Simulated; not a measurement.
# SiCaO4Li2, PBE: a self-consistent calculation at fixed positions

Program: an electronic-structure code (development build), plane waves with its own PAW datasets. The cell is strained, with displaced atoms. It was generated, and needn't be a real material.

## Input

Lengths are in Å, energies in eV and positions fractional. Keys for the starting density, mixing and convergence are left out.

```yaml
crystal:
  lattice:
    - [-2.563822, 2.555717, 3.278532]
    - [2.518928, -2.591576, 3.271501]
    - [2.549121, 2.576876, -3.306435]
  atoms:
    - { symbol: Si, position: [0.056401, 0.038491, 0.027385] }
    - { symbol: Ca, position: [0.449375, 0.516092, 0.947521] }
    - { symbol: O, position: [0.357946, 0.375351, 0.405701] }
    - { symbol: O, position: [0.644757, 0.084864, 0.996117] }
    - { symbol: O, position: [0.938671, 0.936553, 0.668687] }
    - { symbol: O, position: [0.025758, 0.691888, 0.966117] }
    - { symbol: Li, position: [0.736151, 0.238422, 0.48887] }
    - { symbol: Li, position: [0.264892, 0.755418, 0.527981] }
kpoints:
  mp_grid: { grid: [5, 5, 5], shift: [0.5, 0.0, 0.0] }
magnetization:
  spin_polarized: false
scf:
  occupations: { method: fermi_dirac }
  lower_state_search: "off"
hamiltonian:
  pseudopotentials: { kind: paw }
  xc: pbe
basis:
  ecutwfc: 420
```

## Result

- Free energy: -5139.2429 eV per cell, -642.4054 eV per atom (its zero depends on the PAW datasets)
- Energy extrapolated to zero smearing: -5139.2429 eV per cell
- Valence electrons: 44
- k-points at the start of the run: 63
- Spin: not polarised

Electrons near each atom are the smooth valence density's integral over a sphere (radii in Å: Si 1.40, Ca 1.40, O 0.95, Li 1.40). The spheres may overlap, only waves up to 11 Å⁻¹ are summed, and the values aren't ionic charges.

| Atom | Electrons |
|---|---|
| Si 1 | 8.37 |
| Ca 2 | 8.54 |
| O 3 | 5.89 |
| O 4 | 5.68 |
| O 5 | 6.04 |
| O 6 | 5.89 |
| Li 7 | 3.50 |
| Li 8 | 3.75 |

Long-wave Fourier components of the smooth valence density, as the integral over the cell of the density times exp(-iG·r), in electrons:

| h k l | d, Å | Re | Im |
|---|---|---|---|
| 0 1 -1 | 4.061 | 4.10 | 0.89 |
| 1 0 -1 | 4.035 | 0.80 | -1.62 |
| 1 0 0 | 4.018 | -1.76 | -1.50 |
| 0 1 0 | 3.981 | -1.12 | 0.88 |
| 1 -1 0 | 3.617 | 6.04 | 0.50 |
| 0 0 1 | 3.595 | 6.83 | 4.89 |
| 1 1 -1 | 3.275 | 1.70 | -0.71 |
| 1 -1 1 | 2.566 | -2.66 | 1.46 |
| 1 -1 -1 | 2.534 | -3.24 | -2.57 |
| 1 1 -2 | 2.442 | 8.12 | 8.70 |
| 2 0 -1 | 2.430 | 10.1 | -11.9 |
| 0 2 -1 | 2.425 | 5.06 | -14.5 |
| 1 1 0 | 2.400 | 9.28 | 14.9 |
| 1 -2 1 | 2.168 | -5.66 | 1.68 |

This state isn't known to be the ground state.
